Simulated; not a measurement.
# Al2Ni2O2P, r2SCAN: a self-consistent calculation at fixed positions

Program: an electronic-structure code (development build), plane waves with its own PAW datasets. The cell is a crystal's, with a point defect. It was generated, and needn't be a real material.

## Input

Lengths are in Å, energies in eV and positions fractional. Keys for the starting density, mixing and convergence are left out.

```yaml
crystal:
  lattice:
    - [3.559411, 0.024423, -0.019337]
    - [0.024423, 3.588944, 0.042764]
    - [-0.038712, 0.085611, 7.141303]
  atoms:
    - { symbol: Al, position: [0.190952, 0.205987, 0.125212] }
    - { symbol: Al, position: [0.720286, 0.766819, 0.856789] }
    - { symbol: Ni, position: [0.736301, 0.178191, 0.53126] }
    - { symbol: Ni, position: [0.251736, 0.736058, 0.508796] }
    - { symbol: O, position: [0.776686, 0.234223, 0.99705] }
    - { symbol: O, position: [0.182936, 0.767603, 0.990549] }
    - { symbol: P, position: [0.666724, 0.735138, 0.376249] }
kpoints:
  mp_grid: { grid: [5, 5, 3], shift: [0.5, 0.0, 0.0] }
magnetization:
  spin_polarized: false
scf:
  occupations: { method: fermi_dirac }
  lower_state_search: "off"
hamiltonian:
  pseudopotentials: { kind: paw }
  xc: r2scan
basis:
  ecutwfc: 500
```

## Result

- Free energy: -14668.6777 eV per cell, -2095.5254 eV per atom (its zero depends on the PAW datasets)
- Energy extrapolated to zero smearing: -14668.6374 eV per cell
- Valence electrons: 59
- k-points at the start of the run: 38
- Spin: not polarised

Electrons near each atom are the smooth valence density's integral over a sphere (radii in Å: Al 1.40, Ni 1.38, O 0.95, P 1.39). The spheres may overlap, only waves up to 11 Å⁻¹ are summed, and the values aren't ionic charges.

| Atom | Electrons |
|---|---|
| Al 1 | 2.85 |
| Al 2 | 2.40 |
| Ni 3 | 18.10 |
| Ni 4 | 18.42 |
| O 5 | 5.85 |
| O 6 | 5.82 |
| P 7 | 6.36 |

Long-wave Fourier components of the smooth valence density, as its integral over the cell times exp(-iG·r), in electrons:

| h k l | d, Å | Re | Im |
|---|---|---|---|
| 0 0 1 | 7.139 | -22.4 | 1.96 |
| 0 1 0 | 3.588 | 6.36 | 3.92 |
| 0 0 2 | 3.570 | 38.0 | -4.00 |
| 1 0 0 | 3.559 | 0.32 | 2.44 |
| 0 1 1 | 3.237 | -1.39 | -1.80 |
| 1 0 -1 | 3.199 | 6.26 | -0.94 |
| 0 1 -1 | 3.175 | -5.74 | -4.31 |
| 1 0 1 | 3.171 | 3.67 | -0.17 |
| 0 1 2 | 2.562 | 0.16 | -0.16 |
| 1 1 0 | 2.544 | 29.9 | 7.50 |
| 1 0 -2 | 2.534 | -1.40 | -0.67 |
| 1 -1 0 | 2.509 | -29.9 | 5.30 |
| 1 0 2 | 2.506 | 3.70 | -0.55 |
| 0 1 -2 | 2.501 | 9.20 | 3.89 |

This state isn't known to be the ground state.
